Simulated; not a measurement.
# Ga12N11, r2SCAN: a self-consistent calculation at fixed positions

Program: an electronic-structure code (development build), plane waves with its own PAW datasets. The cell is a crystal's, with a point defect. It was generated, and needn't be a real material.

## Input

Lengths are in Å, energies in eV and positions fractional. Keys for the starting density, mixing and convergence are left out.

```yaml
crystal:
  lattice:
    - [0.0, 4.47678668, 4.47678668]
    - [4.47678668, 0.0, 4.47678668]
    - [6.71518003, 6.71518003, 0.0]
  atoms:
    - { symbol: Ga, position: [0.0, 0.0, 0.0] }
    - { symbol: Ga, position: [0.0, 0.0, 0.333333333] }
    - { symbol: Ga, position: [0.0, 0.0, 0.666666667] }
    - { symbol: Ga, position: [0.0, 0.5, 0.0] }
    - { symbol: Ga, position: [0.0, 0.5, 0.333333333] }
    - { symbol: Ga, position: [0.026164458, 0.491278514, 0.660852343], spin: 0.25 }
    - { symbol: Ga, position: [0.5, 0.0, 0.0] }
    - { symbol: Ga, position: [0.5, 0.0, 0.333333333] }
    - { symbol: Ga, position: [0.491278514, 0.026164458, 0.660852343], spin: 0.25 }
    - { symbol: Ga, position: [0.491278514, 0.491278514, 0.017442972], spin: 0.25 }
    - { symbol: Ga, position: [0.5, 0.5, 0.333333333] }
    - { symbol: Ga, position: [0.491278514, 0.491278514, 0.660852343], spin: 0.25 }
    - { symbol: "N", position: [0.125, 0.125, 0.083333333] }
    - { symbol: "N", position: [0.125, 0.125, 0.416666667] }
    - { symbol: "N", position: [0.125, 0.125, 0.75] }
    - { symbol: "N", position: [0.125, 0.625, 0.083333333] }
    - { symbol: "N", position: [0.125, 0.625, 0.416666667] }
    - { symbol: "N", position: [0.125, 0.625, 0.75] }
    - { symbol: "N", position: [0.625, 0.125, 0.083333333] }
    - { symbol: "N", position: [0.625, 0.125, 0.416666667] }
    - { symbol: "N", position: [0.625, 0.125, 0.75] }
    - { symbol: "N", position: [0.625, 0.625, 0.083333333] }
    - { symbol: "N", position: [0.625, 0.625, 0.416666667] }
kpoints:
  mp_grid: { grid: [4, 4, 3], shift: [0.5, 0.5, 0.5] }
magnetization:
  spin_polarized: true
scf:
  occupations: { method: fermi_dirac, width: 0.0459 }
hamiltonian:
  pseudopotentials: { kind: paw }
  xc: r2scan
basis:
  ecutwfc: 500
```

## Result

- Free energy: -49726.7876 eV per cell, -2162.0342 eV per atom (its zero depends on the PAW datasets)
- Energy extrapolated to zero smearing: -49726.7776 eV per cell
- Valence electrons: 211
- k-points at the start of the run: 16
- Spin: collinear

Electrons near each atom are the smooth valence density's integral over a sphere (radii in Å: Ga 1.40, N 1.02). The spheres may overlap, only waves up to 11 Å⁻¹ are summed, and the values aren't ionic charges. The spin moments are the program's own, from other spheres that don't overlap.

| Atom | Electrons | Spin moment, μB |
|---|---|---|
| Ga 1 | 13.06 | 0.00 |
| Ga 2 | 13.08 | 0.00 |
| Ga 3 | 13.05 | 0.00 |
| Ga 4 | 13.07 | 0.00 |
| Ga 5 | 13.08 | 0.00 |
| Ga 6 | 12.91 | 0.01 |
| Ga 7 | 13.07 | 0.00 |
| Ga 8 | 13.08 | 0.00 |
| Ga 9 | 12.91 | 0.01 |
| Ga 10 | 12.87 | 0.00 |
| Ga 11 | 13.11 | 0.00 |
| Ga 12 | 12.91 | 0.01 |
| N 13 | 5.05 | 0.00 |
| N 14 | 5.06 | 0.00 |
| N 15 | 5.08 | 0.00 |
| N 16 | 5.07 | 0.00 |
| N 17 | 5.08 | 0.00 |
| N 18 | 5.08 | 0.01 |
| N 19 | 5.07 | 0.00 |
| N 20 | 5.08 | 0.00 |
| N 21 | 5.08 | 0.01 |
| N 22 | 5.07 | 0.00 |
| N 23 | 5.08 | 0.00 |

Long-wave Fourier components of the smooth valence density, as its integral over the cell times exp(-iG·r), in electrons:

| h k l | d, Å | Re | Im |
|---|---|---|---|
| 0 0 1 | 7.754 | -1.20 | -6.66 |
| 1 1 1 | 5.483 | -7.23 | -1.71 |
| 1 0 1 | 5.169 | 6.06 | 5.38 |
| 0 1 1 | 5.169 | 6.06 | 5.38 |
| 1 0 0 | 5.169 | 2.97 | -6.71 |
| 0 1 0 | 5.169 | 2.97 | -6.71 |
| 1 1 2 | 4.477 | 2.36 | -6.54 |
| 1 1 0 | 4.477 | -0.01 | 8.76 |
| 0 0 2 | 3.877 | 5.63 | -3.23 |
| 0 1 2 | 3.761 | -5.63 | 5.97 |
| 1 0 2 | 3.761 | -5.63 | 5.97 |
| 0 1 -1 | 3.761 | -4.55 | -3.04 |
| 1 0 -1 | 3.761 | -4.55 | -3.04 |
| 1 1 3 | 3.166 | 3.10 | 0.01 |

This state isn't known to be the ground state.
